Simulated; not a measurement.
# Ba2In4Ir2, r2SCAN: a self-consistent calculation at fixed positions

Program: an electronic-structure code (development build), plane waves with its own PAW datasets. The cell is strained, with displaced atoms. It was generated, and needn't be a real material.

## Input

Lengths are in Å, energies in eV and positions fractional. Keys for the starting density, mixing and convergence are left out.

```yaml
crystal:
  lattice:
    - [4.489547, 0.042172, -0.046602]
    - [2.190011, -5.903865, 0.002893]
    - [0.084731, 0.036676, -8.228857]
  atoms:
    - { symbol: Ba, position: [0.064437, 0.880776, 0.766597] }
    - { symbol: Ba, position: [0.929272, 0.128925, 0.254811] }
    - { symbol: In, position: [0.343491, 0.320723, 0.947419] }
    - { symbol: In, position: [0.661865, 0.691821, 0.453778] }
    - { symbol: In, position: [0.665876, 0.638402, 0.058466] }
    - { symbol: In, position: [0.300603, 0.338338, 0.543505] }
    - { symbol: Ir, position: [0.773168, 0.436047, 0.759964] }
    - { symbol: Ir, position: [0.193367, 0.590315, 0.271094] }
kpoints:
  mp_grid: { grid: [4, 3, 3], shift: [0.5, 0.0, 0.5] }
magnetization:
  spin_polarized: false
scf:
  occupations: { method: fermi_dirac, width: 0.0119 }
  lower_state_search: "off"
hamiltonian:
  pseudopotentials: { kind: paw }
  xc: r2scan
basis:
  ecutwfc: 500
```

## Result

- Free energy: -58277.1497 eV per cell, -7284.6437 eV per atom (its zero depends on the PAW datasets)
- Energy extrapolated to zero smearing: -58277.1480 eV per cell
- Valence electrons: 106
- k-points at the start of the run: 18
- Spin: not polarised

Electrons near each atom are the smooth valence density's integral over a sphere (radii in Å: Ba 1.40, In 1.40, Ir 1.40). The spheres may overlap, only waves up to 11 Å⁻¹ are summed, and the values aren't ionic charges.

| Atom | Electrons |
|---|---|
| Ba 1 | 7.38 |
| Ba 2 | 7.39 |
| In 3 | 11.50 |
| In 4 | 11.51 |
| In 5 | 11.53 |
| In 6 | 11.50 |
| Ir 7 | 15.92 |
| Ir 8 | 15.95 |

Long-wave Fourier components of the smooth valence density, as its integral over the cell times exp(-iG·r), in electrons:

| h k l | d, Å | Re | Im |
|---|---|---|---|
| 0 0 1 | 8.227 | -0.99 | -0.54 |
| 0 1 0 | 5.924 | -37.6 | 1.25 |
| 0 1 -1 | 4.827 | -15.5 | -2.62 |
| 0 1 1 | 4.788 | 14.4 | -3.35 |
| 1 0 0 | 4.223 | -1.89 | 0.19 |
| 1 1 0 | 4.172 | -3.96 | -1.05 |
| 0 0 2 | 4.114 | -5.06 | 6.15 |
| 1 0 1 | 3.792 | -11.4 | 1.29 |
| 1 1 1 | 3.745 | 14.4 | -2.32 |
| 1 0 -1 | 3.723 | 7.68 | 4.81 |
| 1 1 -1 | 3.697 | -6.83 | -2.59 |
| 0 1 -2 | 3.393 | 1.03 | -1.08 |
| 0 1 2 | 3.365 | 0.04 | -2.93 |
| 1 -1 0 | 2.993 | 18.9 | -1.58 |

This state isn't known to be the ground state.
